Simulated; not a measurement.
# Sb4Te8Sn2, BLYP: a self-consistent calculation at fixed positions

Program: an electronic-structure code (development build), plane waves with its own PAW datasets. The cell is a slab in vacuum. It was generated, and needn't be a real material.

## Input

Lengths are in Å, energies in eV and positions fractional. Keys for the starting density, mixing and convergence are left out.

```yaml
crystal:
  lattice:
    - [4.362339, 0.0, 0.0]
    - [-0.17364, 13.826612, 0.0]
    - [0.0, 0.0, 16.778121]
  atoms:
    - { symbol: Sb, position: [0.40882, 0.706939, 0.020501] }
    - { symbol: Sb, position: [0.949748, 0.763488, 0.23805] }
    - { symbol: Sb, position: [0.387464, 0.326862, 0.079893] }
    - { symbol: Sb, position: [0.999812, 0.367347, 0.2946] }
    - { symbol: Te, position: [0.90047, 0.571222, 0.103171] }
    - { symbol: Te, position: [0.472371, 0.644862, 0.334114] }
    - { symbol: Te, position: [0.441754, 0.484429, 0.194506] }
    - { symbol: Te, position: [0.014404, 0.541828, 0.418726] }
    - { symbol: Sn, position: [0.886415, 0.999658, 0.052102] }
    - { symbol: Sn, position: [0.48482, 0.056744, 0.261139] }
    - { symbol: Te, position: [0.969418, 0.184798, 0.176258] }
    - { symbol: Te, position: [0.50353, 0.236794, 0.393831] }
    - { symbol: Te, position: [0.453311, 0.894856, 0.151641] }
    - { symbol: Te, position: [0.989522, 0.936606, 0.358793] }
kpoints:
  mp_grid: { grid: [4, 2, 1], shift: [0.0, 0.0, 0.0] }
magnetization:
  spin_polarized: false
scf:
  occupations: { method: gaussian, width: 0.0236 }
  lower_state_search: "off"
hamiltonian:
  pseudopotentials: { kind: paw }
  xc: blyp
basis:
  ecutwfc: 420
```

## Result

- Free energy: -94060.9336 eV per cell, -6718.6381 eV per atom (its zero depends on the PAW datasets)
- Energy extrapolated to zero smearing: -94060.9313 eV per cell
- Valence electrons: 216
- k-points at the start of the run: 6
- Spin: not polarised

Electrons near each atom are the smooth valence density's integral over a sphere (radii in Å: Sb 1.40, Te 1.40, Sn 1.40). The spheres may overlap, only waves up to 11 Å⁻¹ are summed, and the values aren't ionic charges.

| Atom | Electrons |
|---|---|
| Sb 1 | 12.87 |
| Sb 2 | 12.94 |
| Sb 3 | 12.89 |
| Sb 4 | 12.86 |
| Te 5 | 14.03 |
| Te 6 | 14.03 |
| Te 7 | 14.13 |
| Te 8 | 14.01 |
| Sn 9 | 12.04 |
| Sn 10 | 12.09 |
| Te 11 | 14.03 |
| Te 12 | 13.94 |
| Te 13 | 14.09 |
| Te 14 | 13.99 |

Long-wave Fourier components of the smooth valence density, as its integral over the cell times exp(-iG·r), in electrons:

| h k l | d, Å | Re | Im |
|---|---|---|---|
| 0 0 1 | 16.778 | 26.5 | -150 |
| 0 1 0 | 13.827 | -12.8 | 7.49 |
| 0 1 1 | 10.670 | 6.35 | 15.3 |
| 0 1 -1 | 10.670 | 5.69 | 3.67 |
| 0 0 2 | 8.389 | -27.1 | -11.0 |
| 0 1 2 | 7.172 | -7.62 | 1.54 |
| 0 1 -2 | 7.172 | -6.48 | 8.98 |
| 0 2 0 | 6.913 | 9.57 | -6.46 |
| 0 2 1 | 6.392 | -2.01 | -4.51 |
| 0 2 -1 | 6.392 | -2.33 | 12.1 |
| 0 0 3 | 5.593 | 15.6 | -34.0 |
| 0 2 2 | 5.335 | 6.32 | -13.2 |
| 0 2 -2 | 5.335 | -8.64 | -3.61 |
| 0 1 3 | 5.185 | -1.07 | 24.3 |

This state isn't known to be the ground state.
